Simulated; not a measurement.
# Zn2Ag2Ba2, r2SCAN: a self-consistent calculation at fixed positions

Program: an electronic-structure code (development build), plane waves with its own PAW datasets. The cell is a known structure type with other elements put in, then strained and with its atoms displaced. It was generated, and needn't be a real material.

## Input

Lengths are in Å, energies in eV and positions fractional. Keys for the starting density, mixing and convergence are left out.

```yaml
crystal:
  lattice:
    - [4.468036, -0.004694, 0.00295]
    - [-2.238083, 3.876002, -0.004823]
    - [0.005973, -0.00783, 9.073433]
  atoms:
    - { symbol: Zn, position: [0.250905, 0.595426, 0.757367] }
    - { symbol: Zn, position: [0.656382, 0.345906, 0.243569] }
    - { symbol: Ag, position: [0.340798, 0.647561, 0.217327] }
    - { symbol: Ag, position: [0.651519, 0.369118, 0.741048] }
    - { symbol: Ba, position: [0.953484, 0.97029, 0.990925] }
    - { symbol: Ba, position: [0.992078, 0.996132, 0.545989] }
kpoints:
  mp_grid: { grid: [5, 5, 2], shift: [0.0, 0.0, 0.5] }
magnetization:
  spin_polarized: false
scf:
  occupations: { method: fermi_dirac }
  lower_state_search: "off"
hamiltonian:
  pseudopotentials: { kind: paw }
  xc: r2scan
basis:
  ecutwfc: 500
```

## Result

- Free energy: -33788.2914 eV per cell, -5631.3819 eV per atom (its zero depends on the PAW datasets)
- Energy extrapolated to zero smearing: -33788.2172 eV per cell
- Valence electrons: 82
- k-points at the start of the run: 25
- Spin: not polarised

Electrons near each atom are the smooth valence density's integral over a sphere (radii in Å: Zn 1.40, Ag 1.40, Ba 1.40). The spheres may overlap, only waves up to 11 Å⁻¹ are summed, and the values aren't ionic charges.

| Atom | Electrons |
|---|---|
| Zn 1 | 11.52 |
| Zn 2 | 11.27 |
| Ag 3 | 18.18 |
| Ag 4 | 18.34 |
| Ba 5 | 7.40 |
| Ba 6 | 7.43 |

Long-wave Fourier components of the smooth valence density, as its integral over the cell times exp(-iG·r), in electrons:

| h k l | d, Å | Re | Im |
|---|---|---|---|
| 0 0 1 | 9.073 | 4.03 | 3.33 |
| 0 0 2 | 4.537 | -39.5 | -10.5 |
| 1 -1 0 | 3.874 | -6.99 | -0.88 |
| 0 1 0 | 3.874 | -22.3 | -0.42 |
| 1 0 0 | 3.867 | -12.0 | -0.33 |
| 1 -1 1 | 3.565 | 9.46 | 5.59 |
| 0 1 -1 | 3.565 | -10.2 | 5.73 |
| 0 1 1 | 3.560 | 6.88 | 1.35 |
| 1 -1 -1 | 3.560 | -11.6 | 2.11 |
| 1 0 1 | 3.558 | -7.67 | 3.72 |
| 1 0 -1 | 3.557 | 5.06 | -7.99 |
| 0 0 3 | 3.025 | -6.24 | 1.07 |
| 1 -1 2 | 2.949 | 22.3 | 3.11 |
| 0 1 -2 | 2.948 | 30.9 | 0.47 |

This state isn't known to be the ground state.
